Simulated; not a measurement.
# Sr4Zn8, r2SCAN: a self-consistent calculation at fixed positions

Program: an electronic-structure code (development build), plane waves with its own PAW datasets. The cell is a known structure type with other elements put in, at an estimated volume. It was generated, and needn't be a real material.

## Input

Lengths are in Å, energies in eV and positions fractional. Keys for the starting density, mixing and convergence are left out.

```yaml
crystal:
  lattice:
    - [6.457247, 0.0, 0.0]
    - [-3.228624, 5.592145, 0.0]
    - [0.0, 0.0, 10.408599]
  atoms:
    - { symbol: Sr, position: [0.3333, 0.6667, 0.06071] }
    - { symbol: Sr, position: [0.6666, 0.3333, 0.56071] }
    - { symbol: Sr, position: [0.3333, 0.6667, 0.43929] }
    - { symbol: Sr, position: [0.6667, 0.3334, 0.93929] }
    - { symbol: Zn, position: [0.0, 0.0, 0.0] }
    - { symbol: Zn, position: [0.0, 0.0, 0.5] }
    - { symbol: Zn, position: [0.83317, 0.6663, 0.25] }
    - { symbol: Zn, position: [0.16687, 0.83317, 0.75] }
    - { symbol: Zn, position: [0.3337, 0.16687, 0.25] }
    - { symbol: Zn, position: [0.16683, 0.3337, 0.75] }
    - { symbol: Zn, position: [0.83313, 0.16683, 0.25] }
    - { symbol: Zn, position: [0.6663, 0.83313, 0.75] }
kpoints:
  mp_grid: { grid: [3, 3, 2], shift: [0.0, 0.0, 0.5] }
magnetization:
  spin_polarized: false
scf:
  occupations: { method: fermi_dirac }
  lower_state_search: "off"
hamiltonian:
  pseudopotentials: { kind: paw }
  xc: r2scan
basis:
  ecutwfc: 500
```

## Result

- Free energy: -40825.3490 eV per cell, -3402.1124 eV per atom (its zero depends on the PAW datasets)
- Energy extrapolated to zero smearing: -40825.2656 eV per cell
- Valence electrons: 136
- k-points at the start of the run: 9
- Spin: not polarised

Electrons near each atom are the smooth valence density's integral over a sphere (radii in Å: Sr 1.40, Zn 1.40). The spheres may overlap, only waves up to 11 Å⁻¹ are summed, and the values aren't ionic charges.

| Atom | Electrons |
|---|---|
| Sr 1 | 7.98 |
| Sr 2 | 7.98 |
| Sr 3 | 7.98 |
| Sr 4 | 7.98 |
| Zn 5 | 10.91 |
| Zn 6 | 10.91 |
| Zn 7 | 10.91 |
| Zn 8 | 10.91 |
| Zn 9 | 10.91 |
| Zn 10 | 10.91 |
| Zn 11 | 10.91 |
| Zn 12 | 10.91 |

Long-wave Fourier components of the smooth valence density, as its integral over the cell times exp(-iG·r), in electrons:

| h k l | d, Å | Re | Im |
|---|---|---|---|
| 0 1 0 | 5.592 | 17.1 | 0.00 |
| 1 -1 0 | 5.592 | 17.0 | 0.00 |
| 1 0 0 | 5.592 | 17.1 | 0.00 |
| 0 0 2 | 5.204 | -21.1 | 0.00 |
| 0 1 1 | 4.926 | -9.01 | 0.00 |
| 0 1 -1 | 4.926 | 9.01 | 0.00 |
| 1 -1 1 | 4.926 | -9.01 | 0.00 |
| 1 -1 -1 | 4.926 | 9.01 | 0.00 |
| 1 0 1 | 4.926 | 9.01 | 0.00 |
| 1 0 -1 | 4.926 | -9.01 | 0.00 |
| 0 1 2 | 3.810 | 1.33 | 0.00 |
| 0 1 -2 | 3.810 | 1.34 | 0.00 |
| 1 -1 2 | 3.810 | 1.33 | 0.00 |
| 1 -1 -2 | 3.810 | 1.33 | 0.00 |

This state isn't known to be the ground state.
